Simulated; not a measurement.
# Fe8Ho4, PBE +U: a self-consistent calculation at fixed positions

Program: an electronic-structure code (development build), plane waves with its own PAW datasets. The cell matches entry 1541031 of the Crystallography Open Database, at 1.026 times its volume per atom.

## Input

Lengths are in Å, energies in eV and positions fractional. Keys for the starting density, mixing and convergence are left out.

```yaml
crystal:
  lattice:
    - [3.69737849, 7.39475699, 3.69737849]
    - [3.69737849, 0.0, 3.69737849]
    - [-3.69737849, 0.0, 3.69737849]
  atoms:
    - { symbol: Fe, position: [0.125, 0.625, 0.5], spin: 4.0 }
    - { symbol: Fe, position: [0.625, 0.625, 0.0], spin: -4.0 }
    - { symbol: Fe, position: [0.375, 0.625, 0.75], spin: 4.0 }
    - { symbol: Fe, position: [0.875, 0.625, 0.25], spin: -4.0 }
    - { symbol: Fe, position: [0.375, 0.625, 0.25], spin: 4.0 }
    - { symbol: Fe, position: [0.875, 0.625, 0.75], spin: -4.0 }
    - { symbol: Fe, position: [0.125, 0.125, 0.5], spin: 4.0 }
    - { symbol: Fe, position: [0.625, 0.125, 0.0], spin: -4.0 }
    - { symbol: Ho, position: [0.0, 0.0, 0.0], spin: 4.0 }
    - { symbol: Ho, position: [0.5, 0.0, 0.5], spin: -4.0 }
    - { symbol: Ho, position: [0.25, 0.25, 0.0], spin: 4.0 }
    - { symbol: Ho, position: [0.75, 0.25, 0.5], spin: -4.0 }
kpoints:
  mp_grid: { grid: [3, 4, 4], shift: [0.5, 0.0, 0.0] }
magnetization:
  spin_polarized: true
scf:
  occupations: { method: fermi_dirac }
hamiltonian:
  pseudopotentials: { kind: paw }
  xc: pbe
  hubbard:
    projectors: atomic
    sites:
      - { species: Fe, l: d, u: 6.47, j: 0.95 }
      - { species: Ho, l: f, u: 7.14, j: 0.72 }
basis:
  ecutwfc: 420
```

## Result

- Free energy: -81103.3270 eV per cell, -6758.6106 eV per atom (its zero depends on the PAW datasets)
- Energy extrapolated to zero smearing: -81103.1825 eV per cell
- Valence electrons: 212
- k-points at the start of the run: 26 (the crystal's symmetry wasn't imposed)
- Spin: collinear

Electrons near each atom are the smooth valence density's integral over a sphere (radii in Å: Fe 1.40, Ho 1.40). The spheres may overlap, only waves up to 11 Å⁻¹ are summed, and the values aren't ionic charges. The spin moments are the program's own, from other spheres that don't overlap.

| Atom | Electrons | Spin moment, μB |
|---|---|---|
| Fe 1 | 15.61 | 2.77 |
| Fe 2 | 15.61 | -2.77 |
| Fe 3 | 15.61 | 2.76 |
| Fe 4 | 15.61 | -2.76 |
| Fe 5 | 15.62 | 2.71 |
| Fe 6 | 15.62 | -2.71 |
| Fe 7 | 15.61 | 2.72 |
| Fe 8 | 15.61 | -2.72 |
| Ho 9 | 18.94 | 4.13 |
| Ho 10 | 18.94 | -4.13 |
| Ho 11 | 18.94 | 4.12 |
| Ho 12 | 18.94 | -4.12 |

Long-wave Fourier components of the smooth valence density, as its integral over the cell times exp(-iG·r), in electrons:

| h k l | d, Å | Re | Im |
|---|---|---|---|
| 0 1 0 | 4.269 | -5.21 | 5.21 |
| 1 0 1 | 4.269 | -5.21 | 5.24 |
| 1 0 -1 | 4.269 | -5.19 | 5.22 |
| 2 1 0 | 4.269 | -5.22 | -5.21 |
| 1 -1 1 | 2.614 | 48.1 | 0.01 |
| 1 -1 -1 | 2.614 | 48.0 | 0.01 |
| 3 1 1 | 2.614 | 48.1 | -0.01 |
| 3 1 -1 | 2.614 | 48.1 | -0.02 |
| 0 0 2 | 2.614 | 48.1 | -0.01 |
| 2 2 0 | 2.614 | 48.1 | 0.01 |
| 2 -1 0 | 2.230 | 47.1 | -47.1 |
| 3 0 1 | 2.230 | 47.1 | 47.1 |
| 3 0 -1 | 2.230 | 47.1 | 47.1 |
| 4 1 0 | 2.230 | 47.0 | -47.1 |

This state isn't known to be the ground state. An open f shell has many self-consistent states, and a run often ends in a higher one.
